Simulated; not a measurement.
# Ir4B4Cu4, r2SCAN: a self-consistent calculation at fixed positions

Program: an electronic-structure code (development build), plane waves with its own PAW datasets. The cell is strained, with displaced atoms. It was generated, and needn't be a real material.

## Input

Lengths are in Å, energies in eV and positions fractional. Keys for the starting density, mixing and convergence are left out.

```yaml
crystal:
  lattice:
    - [0.062289, 4.37623, 3.209715]
    - [0.050243, -4.494798, 3.369342]
    - [4.813795, 0.066159, -3.203059]
  atoms:
    - { symbol: Ir, position: [0.639469, 0.59026, 0.258115] }
    - { symbol: Ir, position: [0.405259, 0.4057, 0.715201] }
    - { symbol: Ir, position: [0.069634, 0.560716, 0.202076] }
    - { symbol: Ir, position: [0.326745, 0.873424, 0.742458] }
    - { symbol: B, position: [0.687958, 0.327613, 0.982098] }
    - { symbol: B, position: [0.350749, 0.731483, 0.046108] }
    - { symbol: B, position: [0.488882, 0.613531, 0.522622] }
    - { symbol: B, position: [0.026353, 0.924911, 0.467908] }
    - { symbol: Cu, position: [0.858885, 0.518227, 0.716817] }
    - { symbol: Cu, position: [0.772919, 0.151497, 0.303479] }
    - { symbol: Cu, position: [0.876273, 0.058874, 0.766845] }
    - { symbol: Cu, position: [0.281732, 0.086301, 0.223612] }
kpoints:
  mp_grid: { grid: [4, 4, 4], shift: [0.0, 0.0, 0.0] }
magnetization:
  spin_polarized: false
scf:
  occupations: { method: fermi_dirac }
  lower_state_search: "off"
hamiltonian:
  pseudopotentials: { kind: paw }
  xc: r2scan
basis:
  ecutwfc: 500
```

## Result

- Free energy: -74945.0689 eV per cell, -6245.4224 eV per atom (its zero depends on the PAW datasets)
- Energy extrapolated to zero smearing: -74945.0241 eV per cell
- Valence electrons: 156
- k-points at the start of the run: 36
- Spin: not polarised

Electrons near each atom are the smooth valence density's integral over a sphere (radii in Å: Ir 1.40, B 1.15, Cu 1.40). The spheres may overlap, only waves up to 11 Å⁻¹ are summed, and the values aren't ionic charges.

| Atom | Electrons |
|---|---|
| Ir 1 | 16.81 |
| Ir 2 | 16.52 |
| Ir 3 | 16.67 |
| Ir 4 | 16.34 |
| B 5 | 3.94 |
| B 6 | 3.08 |
| B 7 | 3.62 |
| B 8 | 3.19 |
| Cu 9 | 18.95 |
| Cu 10 | 18.62 |
| Cu 11 | 18.62 |
| Cu 12 | 18.71 |

Long-wave Fourier components of the smooth valence density, as its integral over the cell times exp(-iG·r), in electrons:

| h k l | d, Å | Re | Im |
|---|---|---|---|
| 0 0 1 | 4.868 | -4.82 | 0.55 |
| 0 1 0 | 4.758 | -3.57 | -9.57 |
| 0 1 -1 | 4.653 | 8.39 | 5.26 |
| 1 0 0 | 4.638 | 5.79 | 9.99 |
| 1 0 -1 | 4.525 | 4.33 | -11.7 |
| 1 -1 0 | 4.433 | -8.35 | -10.0 |
| 1 1 -1 | 3.286 | -2.86 | -13.9 |
| 1 -1 1 | 3.284 | -8.23 | 2.28 |
| 1 -1 -1 | 3.272 | 1.74 | -5.47 |
| 0 1 1 | 2.811 | -5.42 | -3.61 |
| 1 0 1 | 2.789 | -3.07 | -2.19 |
| 1 1 0 | 2.769 | 11.3 | -11.9 |
| 0 1 -2 | 2.746 | -10.5 | -5.88 |
| 1 0 -2 | 2.716 | 9.26 | -8.53 |

This state isn't known to be the ground state.
